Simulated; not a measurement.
# Si4Ce2Ti2, PBE +U: a self-consistent calculation at fixed positions

Program: an electronic-structure code (development build), plane waves with its own PAW datasets. The cell is a known structure type with other elements put in, at an estimated volume. It was generated, and needn't be a real material.

## Input

Lengths are in Å, energies in eV and positions fractional. Keys for the starting density, mixing and convergence are left out.

```yaml
crystal:
  lattice:
    - [4.08560702, 0.0, 0.0]
    - [2.04280351, -8.7065817, 0.0]
    - [0.0, 0.0, -4.00923925]
  atoms:
    - { symbol: Si, position: [0.465, 0.07, 0.75] }
    - { symbol: Si, position: [0.535, 0.93, 0.25] }
    - { symbol: Ce, position: [0.1013, 0.7974, 0.75], spin: 1.0 }
    - { symbol: Ce, position: [0.8987, 0.2026, 0.25], spin: -1.0 }
    - { symbol: Si, position: [0.3246, 0.3508, 0.75] }
    - { symbol: Si, position: [0.6754, 0.6492, 0.25] }
    - { symbol: Ti, position: [0.751, 0.498, 0.75], spin: 1.0 }
    - { symbol: Ti, position: [0.249, 0.502, 0.25], spin: -1.0 }
kpoints:
  mp_grid: { grid: [5, 2, 5], shift: [0.0, 0.5, 0.5] }
magnetization:
  spin_polarized: true
scf:
  occupations: { method: fermi_dirac }
hamiltonian:
  pseudopotentials: { kind: paw }
  xc: pbe
  hubbard:
    projectors: all-electron-ortho-atomic
    sites:
      - { species: Ce, l: f, u_eff: 2.64 }
      - { species: Ti, l: d, u_eff: 5.96 }
basis:
  ecutwfc: 420
```

## Result

- Free energy: -20685.5335 eV per cell, -2585.6917 eV per atom (its zero depends on the PAW datasets)
- Energy extrapolated to zero smearing: -20685.4955 eV per cell
- Valence electrons: 64
- k-points at the start of the run: 15
- Spin: collinear
- Total spin moment of the cell: about 0.0 μB

Electrons near each atom are the smooth valence density's integral over a sphere (radii in Å: Si 1.40, Ce 1.40, Ti 1.40). The spheres may overlap, only waves up to 11 Å⁻¹ are summed, and the values aren't ionic charges. The spin moments are the program's own, from other spheres that don't overlap.

| Atom | Electrons | Spin moment, μB |
|---|---|---|
| Si 1 | 3.61 | -0.01 |
| Si 2 | 3.61 | 0.01 |
| Ce 3 | 9.45 | 0.89 |
| Ce 4 | 9.45 | -0.89 |
| Si 5 | 3.94 | 0.01 |
| Si 6 | 3.94 | -0.01 |
| Ti 7 | 11.37 | 1.23 |
| Ti 8 | 11.37 | -1.23 |

Long-wave Fourier components of the smooth valence density, as its integral over the cell times exp(-iG·r), in electrons:

| h k l | d, Å | Re | Im |
|---|---|---|---|
| 0 1 0 | 8.707 | -14.0 | 0.00 |
| 0 2 0 | 4.353 | 7.79 | 0.00 |
| 1 0 0 | 3.978 | 5.37 | 0.00 |
| 1 1 0 | 3.978 | 5.37 | 0.00 |
| 0 1 1 | 3.642 | -7.17 | 0.00 |
| 0 1 -1 | 3.642 | 7.17 | 0.00 |
| 1 2 0 | 3.341 | -3.17 | 0.00 |
| 1 -1 0 | 3.341 | -3.18 | 0.00 |
| 0 2 1 | 2.949 | -5.78 | 0.00 |
| 0 2 -1 | 2.949 | 5.78 | 0.00 |
| 0 3 0 | 2.902 | -18.5 | 0.00 |
| 1 0 1 | 2.824 | -6.96 | 0.00 |
| 1 0 -1 | 2.824 | 6.96 | 0.00 |
| 1 1 1 | 2.824 | 6.95 | 0.00 |

This state isn't known to be the ground state. An open f shell has many self-consistent states, and a run often ends in a higher one.
